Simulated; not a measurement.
# S8InTi6, revPBE: a self-consistent calculation at fixed positions

Program: an electronic-structure code (development build), plane waves with its own PAW datasets. The cell is a known structure type with other elements put in, then strained and with its atoms displaced. It was generated, and needn't be a real material.

## Input

Lengths are in Å, energies in eV and positions fractional. Keys for the starting density, mixing and convergence are left out.

```yaml
crystal:
  lattice:
    - [6.626358, -0.049912, 0.04097]
    - [-0.015211, 6.331441, -0.008342]
    - [0.075409, 0.024165, 6.455612]
  atoms:
    - { symbol: S, position: [0.373841, 0.139847, 0.737941] }
    - { symbol: S, position: [0.741483, 0.394315, 0.11141] }
    - { symbol: S, position: [0.141495, 0.725073, 0.385973] }
    - { symbol: S, position: [0.621291, 0.885185, 0.257603] }
    - { symbol: S, position: [0.250801, 0.601321, 0.88559] }
    - { symbol: S, position: [0.866674, 0.267711, 0.615727] }
    - { symbol: S, position: [0.236638, 0.243245, 0.236011] }
    - { symbol: S, position: [0.749742, 0.733108, 0.752621] }
    - { symbol: In, position: [0.004998, 0.002288, 0.013426] }
    - { symbol: Ti, position: [0.227544, 0.417146, 0.562743] }
    - { symbol: Ti, position: [0.551849, 0.210336, 0.426348] }
    - { symbol: Ti, position: [0.420934, 0.558468, 0.227355] }
    - { symbol: Ti, position: [0.76243, 0.58537, 0.423903] }
    - { symbol: Ti, position: [0.454217, 0.785967, 0.572386] }
    - { symbol: Ti, position: [0.589125, 0.444489, 0.795419] }
kpoints:
  mp_grid: { grid: [3, 3, 3], shift: [0.0, 0.5, 0.5] }
magnetization:
  spin_polarized: false
scf:
  occupations: { method: fermi_dirac, width: 0.0185 }
  lower_state_search: "off"
hamiltonian:
  pseudopotentials: { kind: paw }
  xc: revpbe
basis:
  ecutwfc: 420
```

## Result

- Free energy: -27871.2153 eV per cell, -1858.0810 eV per atom (its zero depends on the PAW datasets)
- Energy extrapolated to zero smearing: -27871.2075 eV per cell
- Valence electrons: 133
- k-points at the start of the run: 14
- Spin: not polarised

Electrons near each atom are the smooth valence density's integral over a sphere (radii in Å: S 1.32, In 1.40, Ti 1.40). The spheres may overlap, only waves up to 11 Å⁻¹ are summed, and the values aren't ionic charges.

| Atom | Electrons |
|---|---|
| S 1 | 5.57 |
| S 2 | 5.53 |
| S 3 | 5.53 |
| S 4 | 5.57 |
| S 5 | 5.42 |
| S 6 | 5.46 |
| S 7 | 5.53 |
| S 8 | 5.67 |
| In 9 | 11.28 |
| Ti 10 | 11.41 |
| Ti 11 | 11.32 |
| Ti 12 | 11.44 |
| Ti 13 | 11.39 |
| Ti 14 | 11.34 |
| Ti 15 | 11.56 |

Long-wave Fourier components of the smooth valence density, as its integral over the cell times exp(-iG·r), in electrons:

| h k l | d, Å | Re | Im |
|---|---|---|---|
| 1 0 0 | 6.625 | -25.5 | 0.39 |
| 0 0 1 | 6.455 | -22.4 | -2.04 |
| 0 1 0 | 6.331 | -24.4 | -0.49 |
| 1 0 1 | 4.665 | 16.8 | 0.34 |
| 1 -1 0 | 4.600 | 16.4 | 0.24 |
| 1 0 -1 | 4.583 | 17.1 | 0.46 |
| 1 1 0 | 4.555 | 12.7 | -1.76 |
| 0 1 1 | 4.526 | 14.4 | -2.09 |
| 0 1 -1 | 4.514 | 10.2 | 0.34 |
| 1 -1 1 | 3.765 | 15.4 | -2.93 |
| 1 1 1 | 3.747 | 24.4 | -1.69 |
| 1 -1 -1 | 3.728 | 13.0 | -1.28 |
| 1 1 -1 | 3.697 | 15.9 | 0.30 |
| 2 0 0 | 3.313 | 0.41 | -3.26 |

This state isn't known to be the ground state.
